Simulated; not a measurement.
# LaH2, PBE: a self-consistent calculation at fixed positions

Program: an electronic-structure code (development build), plane waves with its own PAW datasets. The cell is a known structure type with other elements put in, at an estimated volume. It was generated, and needn't be a real material.

## Input

Lengths are in Å, energies in eV and positions fractional. Keys for the starting density, mixing and convergence are left out.

```yaml
crystal:
  lattice:
    - [0.0, 2.574615, 2.574615]
    - [2.574615, 0.0, 2.574615]
    - [2.574615, 2.574615, 0.0]
  atoms:
    - { symbol: La, position: [0.0, 0.0, 0.0] }
    - { symbol: H, position: [0.25, 0.25, 0.25] }
    - { symbol: H, position: [0.75, 0.75, 0.75] }
kpoints:
  mp_grid: { grid: [6, 6, 6], shift: [0.0, 0.0, 0.0] }
magnetization:
  spin_polarized: false
scf:
  occupations: { method: fermi_dirac }
  lower_state_search: "off"
hamiltonian:
  pseudopotentials: { kind: paw }
  xc: pbe
basis:
  ecutwfc: 420
```

## Result

- Free energy: -6282.9169 eV per cell, -2094.3056 eV per atom (its zero depends on the PAW datasets)
- Energy extrapolated to zero smearing: -6282.9089 eV per cell
- Valence electrons: 13
- k-points at the start of the run: 16
- Spin: not polarised

Electrons near each atom are the smooth valence density's integral over a sphere (radii in Å: La 1.40, H 0.66). The spheres may overlap, only waves up to 11 Å⁻¹ are summed, and the values aren't ionic charges.

| Atom | Electrons |
|---|---|
| La 1 | 8.44 |
| H 2 | 0.75 |
| H 3 | 0.75 |

Long-wave Fourier components of the smooth valence density, as its integral over the cell times exp(-iG·r), in electrons:

| h k l | d, Å | Re | Im |
|---|---|---|---|
| 0 0 1 | 2.973 | 3.96 | 0.00 |
| 0 1 0 | 2.973 | 3.96 | 0.00 |
| 1 0 0 | 2.973 | 3.96 | 0.00 |
| 1 1 1 | 2.973 | 3.96 | 0.00 |
| 0 1 1 | 2.575 | 1.63 | 0.00 |
| 1 0 1 | 2.575 | 1.63 | 0.00 |
| 1 1 0 | 2.575 | 1.63 | 0.00 |
| 1 2 1 | 1.821 | 1.83 | 0.00 |
| 2 1 1 | 1.821 | 1.83 | 0.00 |
| 0 1 -1 | 1.821 | 1.83 | 0.00 |
| 1 0 -1 | 1.821 | 1.83 | 0.00 |
| 1 1 2 | 1.821 | 1.83 | 0.00 |
| 1 -1 0 | 1.821 | 1.83 | 0.00 |
| 0 1 2 | 1.553 | 0.22 | 0.00 |

This state isn't known to be the ground state.
